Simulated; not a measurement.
# Cl2Y2Be, HSE06: a self-consistent calculation at fixed positions

Program: an electronic-structure code (development build), plane waves with its own PAW datasets. The cell is a crystal's, with a point defect. It was generated, and needn't be a real material.

## Input

Lengths are in Å, energies in eV and positions fractional. Keys for the starting density, mixing and convergence are left out.

```yaml
crystal:
  lattice:
    - [1.880851, 3.233115, 0.034527]
    - [-1.996084, 3.299645, -0.065812]
    - [0.252209, -0.045401, 9.502827]
  atoms:
    - { symbol: Cl, position: [0.383256, 0.299633, 0.835788] }
    - { symbol: Cl, position: [0.599541, 0.696466, 0.177684] }
    - { symbol: "Y", position: [0.392639, 0.251357, 0.354893] }
    - { symbol: "Y", position: [0.664804, 0.635401, 0.638799] }
    - { symbol: Be, position: [0.030406, 0.004525, 0.501202] }
kpoints:
  mp_grid: { grid: [4, 4, 1], shift: [0, 0, 0] }
magnetization:
  spin_polarized: false
scf:
  occupations: { method: fermi_dirac }
hamiltonian:
  pseudopotentials: { kind: paw }
  xc: hse06
basis:
  ecutwfc: 420
```

## Result

The hybrid ran on the mesh above. Its free energy and density were then corrected to a 6×5×2 mesh, by adding the change that a PBE run showed between the two meshes.

- Free energy: -9959.8056 eV per cell, -1991.9611 eV per atom (its zero depends on the PAW datasets)
- Valence electrons: 38
- k-points at the start of the run: 10
- Spin: not polarised

Electrons near each atom are the smooth valence density's integral over a sphere (radii in Å: Cl 1.28, Y 1.40, Be 1.31). The spheres may overlap, only waves up to 11 Å⁻¹ are summed, and the values aren't ionic charges.

| Atom | Electrons |
|---|---|
| Cl 1 | 6.23 |
| Cl 2 | 6.29 |
| Y 3 | 8.99 |
| Y 4 | 8.90 |
| Be 5 | 2.18 |

Long-wave Fourier components of the smooth valence density, as its integral over the cell times exp(-iG·r), in electrons:

| h k l | d, Å | Re | Im |
|---|---|---|---|
| 0 0 1 | 9.493 | -8.11 | -0.47 |
| 0 0 2 | 4.746 | -7.45 | 0.42 |
| 0 1 0 | 3.381 | -5.71 | -1.63 |
| 1 0 0 | 3.281 | -12.9 | 0.87 |
| 1 1 0 | 3.265 | -7.30 | -1.34 |
| 0 1 -1 | 3.237 | 1.73 | 3.23 |
| 0 0 3 | 3.164 | 1.58 | 1.58 |
| 1 0 1 | 3.140 | -1.11 | 0.48 |
| 0 1 1 | 3.136 | -0.60 | -2.05 |
| 1 1 -1 | 3.095 | 0.12 | 0.08 |
| 1 1 1 | 3.080 | 2.46 | 2.07 |
| 1 0 -1 | 3.063 | 3.17 | -2.67 |
| 0 1 -2 | 2.821 | -11.2 | -2.90 |
| 1 0 2 | 2.751 | 14.5 | -1.42 |

This state isn't known to be the ground state.
